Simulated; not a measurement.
# MnCo, PBE: a self-consistent calculation at fixed positions

Program: an electronic-structure code (development build), plane waves with its own PAW datasets. The cell is a known structure type with other elements put in, at an estimated volume. It was generated, and needn't be a real material.

## Input

Lengths are in Å, energies in eV and positions fractional. Keys for the starting density, mixing and convergence are left out.

```yaml
crystal:
  lattice:
    - [2.56111911, 0.0, 0.0]
    - [-1.28055955, 2.21799421, 0.0]
    - [0.0, 0.0, 4.14901295]
  atoms:
    - { symbol: Mn, position: [0.333333333, 0.666666667, 0.25], spin: 2.78, spin_axis: [-0.69591, 0.2006, 0.68954] }
    - { symbol: Co, position: [0.666666667, 0.333333333, 0.75], spin: 1.85, spin_axis: [0.54777, -0.47265, 0.69033] }
kpoints:
  mp_grid: { grid: [8, 8, 4], shift: [0.0, 0.0, 0.5] }
magnetization:
  noncollinear: true
  spin_orbit: false
scf:
  occupations: { method: cold, width: 0.2039 }
hamiltonian:
  pseudopotentials: { kind: paw }
  xc: pbe
basis:
  ecutwfc: 420
```

## Result

The moments were held by a constraint that the input above leaves out: spin_locking {"lock_directions": true}.

- Free energy: -9024.6717 eV per cell, -4512.3359 eV per atom (its zero depends on the PAW datasets)
- Energy extrapolated to zero smearing: -9024.6734 eV per cell
- Valence electrons: 32
- k-points at the start of the run: 20
- Spin: spinor wavefunctions
- Total spin moment of the cell: about (0.4, -0.3, 0.5) μB

Electrons near each atom are the smooth valence density's integral over a sphere (radii in Å: Mn 1.40, Co 1.39). The spheres may overlap, only waves up to 11 Å⁻¹ are summed, and the values aren't ionic charges. The spin moments are the program's own, under a smooth weight round each atom that overlaps its neighbours', so an atom can show some of a neighbour's spin and they needn't add up to the total.

| Atom | Electrons | Spin moment (x, y, z), μB |
|---|---|---|
| Mn 1 | 14.85 | 0.00, 0.00, 0.00 |
| Co 2 | 16.93 | 0.36, -0.31, 0.46 |

Long-wave Fourier components of the smooth valence density, as its integral over the cell times exp(-iG·r), in electrons:

| h k l | d, Å | Re | Im |
|---|---|---|---|
| 0 0 1 | 4.149 | 0.00 | 2.15 |
| 0 1 0 | 2.218 | -9.27 | -1.87 |
| 1 0 0 | 2.218 | -9.27 | 1.87 |
| 1 -1 0 | 2.218 | -9.27 | -1.87 |
| 0 0 2 | 2.075 | -17.5 | 0.00 |
| 0 1 1 | 1.956 | 14.3 | -1.05 |
| 0 1 -1 | 1.956 | -14.3 | 1.05 |
| 1 0 1 | 1.956 | -14.3 | -1.05 |
| 1 0 -1 | 1.956 | 14.3 | 1.05 |
| 1 -1 1 | 1.956 | 14.3 | -1.05 |
| 1 -1 -1 | 1.956 | -14.3 | 1.05 |
| 0 1 2 | 1.515 | 6.21 | 1.64 |
| 0 1 -2 | 1.515 | 6.21 | 1.64 |
| 1 0 2 | 1.515 | 6.21 | -1.64 |
